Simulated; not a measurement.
# CuZr2Sb3, PBE: a self-consistent calculation at fixed positions

Program: an electronic-structure code (development build), plane waves with its own PAW datasets. The cell is strained, with displaced atoms. It was generated, and needn't be a real material.

## Input

Lengths are in Å, energies in eV and positions fractional. Keys for the starting density, mixing and convergence are left out.

```yaml
crystal:
  lattice:
    - [3.956635, -0.048376, 0.075914]
    - [-0.048376, 3.877991, 0.049371]
    - [0.167554, 0.108969, 8.622114]
  atoms:
    - { symbol: Cu, position: [0.0158, 0.028249, 0.005117] }
    - { symbol: Zr, position: [0.977978, 0.493128, 0.729373] }
    - { symbol: Zr, position: [0.521379, 0.983491, 0.259796] }
    - { symbol: Sb, position: [0.499619, 0.476839, 0.980531] }
    - { symbol: Sb, position: [0.997338, 0.518393, 0.400153] }
    - { symbol: Sb, position: [0.486807, 0.971781, 0.602229] }
kpoints:
  mp_grid: { grid: [5, 5, 2], shift: [0.5, 0.5, 0.0] }
magnetization:
  spin_polarized: false
scf:
  occupations: { method: fermi_dirac }
  lower_state_search: "off"
hamiltonian:
  pseudopotentials: { kind: paw }
  xc: pbe
basis:
  ecutwfc: 420
```

## Result

- Free energy: -34448.5410 eV per cell, -5741.4235 eV per atom (its zero depends on the PAW datasets)
- Energy extrapolated to zero smearing: -34448.4750 eV per cell
- Valence electrons: 88
- k-points at the start of the run: 26
- Spin: not polarised

Electrons near each atom are the smooth valence density's integral over a sphere (radii in Å: Cu 1.40, Zr 1.40, Sb 1.40). The spheres may overlap, only waves up to 11 Å⁻¹ are summed, and the values aren't ionic charges.

| Atom | Electrons |
|---|---|
| Cu 1 | 18.51 |
| Zr 2 | 10.09 |
| Zr 3 | 9.98 |
| Sb 4 | 13.26 |
| Sb 5 | 13.27 |
| Sb 6 | 13.26 |

Long-wave Fourier components of the smooth valence density, as its integral over the cell times exp(-iG·r), in electrons:

| h k l | d, Å | Re | Im |
|---|---|---|---|
| 0 0 1 | 8.615 | 7.63 | 1.20 |
| 0 0 2 | 4.308 | 18.0 | 0.47 |
| 1 0 0 | 3.954 | 5.30 | -0.23 |
| 0 1 0 | 3.876 | 5.01 | -0.80 |
| 1 0 1 | 3.648 | 5.37 | -0.98 |
| 0 1 1 | 3.570 | 6.78 | -10.4 |
| 1 0 -1 | 3.541 | 4.39 | -1.34 |
| 0 1 -1 | 3.501 | 5.33 | -2.85 |
| 1 0 2 | 2.971 | 5.41 | 8.33 |
| 0 1 2 | 2.919 | 5.94 | -20.6 |
| 0 0 3 | 2.872 | 31.0 | 1.89 |
| 1 0 -2 | 2.858 | 7.11 | -14.2 |
| 0 1 -2 | 2.845 | 4.96 | 13.5 |
| 1 -1 0 | 2.804 | -4.97 | 0.34 |

This state isn't known to be the ground state.
